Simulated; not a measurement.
# CaS, PBE: a self-consistent calculation at fixed positions

Program: an electronic-structure code (development build), plane waves with its own PAW datasets. The cell is a known structure type with other elements put in, then strained and with its atoms displaced. It was generated, and needn't be a real material.

## Input

Lengths are in Å, energies in eV and positions fractional. Keys for the starting density, mixing and convergence are left out.

```yaml
crystal:
  lattice:
    - [-0.005627, 2.818809, 2.811759]
    - [2.817193, -0.001637, 2.807769]
    - [2.825004, 2.822629, -0.009448]
  atoms:
    - { symbol: Ca, position: [0.964085, 0.991097, 0.005038] }
    - { symbol: S, position: [0.517606, 0.45407, 0.515149] }
kpoints:
  mp_grid: { grid: [6, 6, 6], shift: [0.0, 0.5, 0.0] }
magnetization:
  spin_polarized: false
scf:
  occupations: { method: fermi_dirac }
  lower_state_search: "off"
hamiltonian:
  pseudopotentials: { kind: paw }
  xc: pbe
basis:
  ecutwfc: 420
```

## Result

- Free energy: -2723.1758 eV per cell, -1361.5879 eV per atom (its zero depends on the PAW datasets)
- Energy extrapolated to zero smearing: -2723.1758 eV per cell
- Valence electrons: 16
- k-points at the start of the run: 108
- Spin: not polarised

Electrons near each atom are the smooth valence density's integral over a sphere (radii in Å: Ca 1.40, S 1.32). The spheres may overlap, only waves up to 11 Å⁻¹ are summed, and the values aren't ionic charges.

| Atom | Electrons |
|---|---|
| Ca 1 | 8.51 |
| S 2 | 5.43 |

Long-wave Fourier components of the smooth valence density, as its integral over the cell times exp(-iG·r), in electrons:

| h k l | d, Å | Re | Im |
|---|---|---|---|
| 0 0 1 | 3.264 | 2.91 | 0.11 |
| 1 0 0 | 3.258 | 2.77 | 1.71 |
| 0 1 0 | 3.252 | 3.03 | -0.56 |
| 1 1 1 | 3.250 | 2.73 | 1.24 |
| 0 1 1 | 2.824 | 7.72 | 0.60 |
| 1 0 1 | 2.821 | 7.60 | 0.52 |
| 1 1 0 | 2.814 | 7.48 | 1.90 |
| 1 0 -1 | 1.998 | 4.23 | 0.90 |
| 1 1 2 | 1.997 | 4.25 | 0.76 |
| 1 -1 0 | 1.995 | 4.22 | 0.30 |
| 0 1 -1 | 1.994 | 4.25 | 0.60 |
| 2 1 1 | 1.991 | 3.92 | 1.60 |
| 1 2 1 | 1.989 | 4.09 | 1.34 |
| 0 1 2 | 1.705 | 2.51 | -0.03 |

This state isn't known to be the ground state.
